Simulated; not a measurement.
# O7As2Co2, revPBE +U: a self-consistent calculation at fixed positions

Program: an electronic-structure code (development build), plane waves with its own PAW datasets. The cell is a known structure type with other elements put in, then strained and with its atoms displaced. It was generated, and needn't be a real material.

## Input

Lengths are in Å, energies in eV and positions fractional. Keys for the starting density, mixing and convergence are left out.

```yaml
crystal:
  lattice:
    - [3.149667, 4.0263, 0.079691]
    - [3.083021, -3.974719, -0.048765]
    - [1.059458, -0.060844, -4.358611]
  atoms:
    - { symbol: O, position: [0.379116, 0.06319, 0.284397] }
    - { symbol: O, position: [0.942498, 0.613425, 0.701688] }
    - { symbol: O, position: [0.594495, 0.928636, 0.706038] }
    - { symbol: O, position: [0.064879, 0.401955, 0.282323] }
    - { symbol: As, position: [0.225957, 0.208248, 0.108146] }
    - { symbol: As, position: [0.773776, 0.759171, 0.894785] }
    - { symbol: O, position: [0.410523, 0.406558, 0.755625] }
    - { symbol: O, position: [0.588799, 0.602142, 0.238689] }
    - { symbol: O, position: [0.002838, 0.99333, 0.992536] }
    - { symbol: Co, position: [0.294621, 0.689086, 0.509204] }
    - { symbol: Co, position: [0.708775, 0.313289, 0.503064] }
kpoints:
  mp_grid: { grid: [4, 4, 4], shift: [0.5, 0.0, 0.0] }
magnetization:
  spin_polarized: false
scf:
  occupations: { method: fermi_dirac }
  lower_state_search: "off"
hamiltonian:
  pseudopotentials: { kind: paw }
  xc: revpbe
  hubbard:
    projectors: all-electron-ortho-atomic
    sites: [{ species: Co, l: d, u: 3.56, j: 0.84 }]
basis:
  ecutwfc: 420
```

## Result

- Free energy: -23944.0304 eV per cell, -2176.7300 eV per atom (its zero depends on the PAW datasets)
- Energy extrapolated to zero smearing: -23943.9162 eV per cell
- Valence electrons: 106
- k-points at the start of the run: 32
- Spin: not polarised

Electrons near each atom are the smooth valence density's integral over a sphere (radii in Å: O 0.95, As 1.40, Co 1.39). The spheres may overlap, only waves up to 11 Å⁻¹ are summed, and the values aren't ionic charges.

| Atom | Electrons |
|---|---|
| O 1 | 6.32 |
| O 2 | 6.08 |
| O 3 | 5.94 |
| O 4 | 5.90 |
| As 5 | 18.68 |
| As 6 | 18.24 |
| O 7 | 5.85 |
| O 8 | 5.90 |
| O 9 | 6.25 |
| Co 10 | 17.51 |
| Co 11 | 17.26 |

Eigenvalues of the Hubbard occupation matrices (for one spin):

- Co 10 3d: 0.33 0.47 0.98 0.99 0.99
- Co 11 3d: 0.31 0.52 0.98 0.99 0.99

Long-wave Fourier components of the smooth valence density, as the integral over the cell of the density times exp(-iG·r), in electrons:

| h k l | d, Å | Re | Im |
|---|---|---|---|
| 1 0 0 | 4.887 | -6.43 | -0.95 |
| 0 1 0 | 4.777 | -9.47 | 1.59 |
| 0 0 1 | 4.362 | -9.72 | 0.98 |
| 1 -1 0 | 3.999 | 5.93 | -2.62 |
| 0 1 1 | 3.603 | -0.65 | -1.36 |
| 1 0 1 | 3.564 | -3.31 | -0.68 |
| 1 1 0 | 3.031 | -3.11 | -2.72 |
| 1 0 -1 | 3.013 | 28.2 | 0.32 |
| 1 -1 -1 | 2.996 | 42.3 | -0.75 |
| 0 1 -1 | 2.939 | 31.6 | 1.48 |
| 1 -1 1 | 2.902 | 41.1 | -2.41 |
| 1 1 1 | 2.813 | -45.3 | 0.10 |
| 2 -1 0 | 2.462 | 14.9 | -1.22 |
| 2 0 0 | 2.443 | -21.3 | 0.30 |

This state isn't known to be the ground state. Spin polarisation was switched off, and a magnetic state may lie much lower.
